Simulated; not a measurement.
# O12Mn2Re2Sr4, PBE +U: a self-consistent calculation at fixed positions

Program: an electronic-structure code (development build), plane waves with its own PAW datasets. The cell is a known structure type with other elements put in, at an estimated volume. It was generated, and needn't be a real material.

## Input

Lengths are in Å, energies in eV and positions fractional. Keys for the starting density, mixing and convergence are left out.

```yaml
crystal:
  lattice:
    - [5.53830537, 5.53830537, 0.0]
    - [8.30745806, 2.76915269, -3.9580799]
    - [2.76915269, 8.30745806, -3.9580799]
  atoms:
    - { symbol: O, position: [0.25895, 0.03075, 0.96925] }
    - { symbol: O, position: [0.75895, 0.53075, 0.46925] }
    - { symbol: O, position: [0.03075, 0.74105, 0.25895] }
    - { symbol: O, position: [0.53075, 0.24105, 0.75895] }
    - { symbol: O, position: [0.24105, 0.46925, 0.53075] }
    - { symbol: O, position: [0.74105, 0.96925, 0.03075] }
    - { symbol: O, position: [0.46925, 0.75895, 0.24105] }
    - { symbol: O, position: [0.96925, 0.25895, 0.74105] }
    - { symbol: Mn, position: [0.0, 0.0, 0.0], spin: 4.5 }
    - { symbol: Mn, position: [0.5, 0.5, 0.5], spin: 4.5 }
    - { symbol: Re, position: [0.0, 0.5, 0.5], spin: -2.0 }
    - { symbol: Re, position: [0.5, 0.0, 0.0], spin: -2.0 }
    - { symbol: Sr, position: [0.25, 0.0, 0.5] }
    - { symbol: Sr, position: [0.75, 0.5, 0.0] }
    - { symbol: Sr, position: [0.25, 0.5, 0.0] }
    - { symbol: Sr, position: [0.75, 0.0, 0.5] }
    - { symbol: O, position: [0.015, 0.2425, 0.2425] }
    - { symbol: O, position: [0.515, 0.7425, 0.7425] }
    - { symbol: O, position: [0.485, 0.2575, 0.2575] }
    - { symbol: O, position: [0.985, 0.7575, 0.7575] }
kpoints:
  mp_grid: { grid: [5, 3, 3], shift: [0.0, 0.0, 0.0] }
magnetization:
  spin_polarized: true
scf:
  occupations: { method: gaussian, width: 0.0979 }
hamiltonian:
  pseudopotentials: { kind: paw }
  xc: pbe
  hubbard:
    projectors: all-electron-ortho-atomic
    sites:
      - { species: Mn, l: d, u_eff: 5.01 }
      - { species: Re, l: d, u_eff: 3.44 }
total_charge: -1
basis:
  ecutwfc: 420
```

## Result

- Free energy: -50510.0873 eV per cell, -2525.5044 eV per atom (its zero depends on the PAW datasets)
- Energy extrapolated to zero smearing: -50510.0826 eV per cell
- Valence electrons: 173
- k-points at the start of the run: 23 (the crystal's symmetry wasn't imposed)
- Spin: collinear
- Total spin moment of the cell: about 7.0 μB

Electrons near each atom are the smooth valence density's integral over a sphere (radii in Å: O 0.95, Mn 1.40, Re 1.40, Sr 1.40). The spheres may overlap, only waves up to 11 Å⁻¹ are summed, and the values aren't ionic charges. The spin moments are the program's own, from other spheres that don't overlap.

| Atom | Electrons | Spin moment, μB |
|---|---|---|
| O 1 | 5.81 | 0.01 |
| O 2 | 5.81 | 0.01 |
| O 3 | 5.80 | 0.04 |
| O 4 | 5.81 | -0.01 |
| O 5 | 5.81 | 0.01 |
| O 6 | 5.81 | 0.01 |
| O 7 | 5.81 | -0.01 |
| O 8 | 5.80 | 0.04 |
| Mn 9 | 14.84 | 4.03 |
| Mn 10 | 14.84 | 4.03 |
| Re 11 | 14.94 | -0.61 |
| Re 12 | 14.94 | -0.62 |
| Sr 13 | 8.09 | -0.01 |
| Sr 14 | 8.09 | -0.01 |
| Sr 15 | 8.09 | -0.01 |
| Sr 16 | 8.09 | -0.01 |
| O 17 | 5.79 | 0.04 |
| O 18 | 5.80 | 0.00 |
| O 19 | 5.80 | 0.00 |
| O 20 | 5.79 | 0.04 |

Long-wave Fourier components of the smooth valence density, as its integral over the cell times exp(-iG·r), in electrons:

| h k l | d, Å | Re | Im |
|---|---|---|---|
| 1 2 1 | 4.538 | -0.56 | 0.00 |
| 1 1 2 | 4.538 | -0.56 | 0.00 |
| 1 0 1 | 4.538 | -0.56 | 0.00 |
| 1 1 0 | 4.538 | -0.56 | 0.00 |
| 0 1 1 | 3.958 | 40.3 | 0.00 |
| 0 1 -1 | 3.916 | 38.7 | 0.00 |
| 2 2 2 | 3.916 | 38.7 | 0.00 |
| 1 2 2 | 3.533 | -0.12 | 0.00 |
| 1 0 0 | 3.533 | -0.12 | 0.00 |
| 1 2 0 | 3.503 | 0.14 | 0.00 |
| 1 0 2 | 3.503 | 0.11 | 0.00 |
| 2 3 3 | 2.784 | 33.1 | 0.00 |
| 0 0 2 | 2.784 | 33.1 | 0.00 |
| 0 2 0 | 2.784 | 33.1 | 0.00 |

This state isn't known to be the ground state.
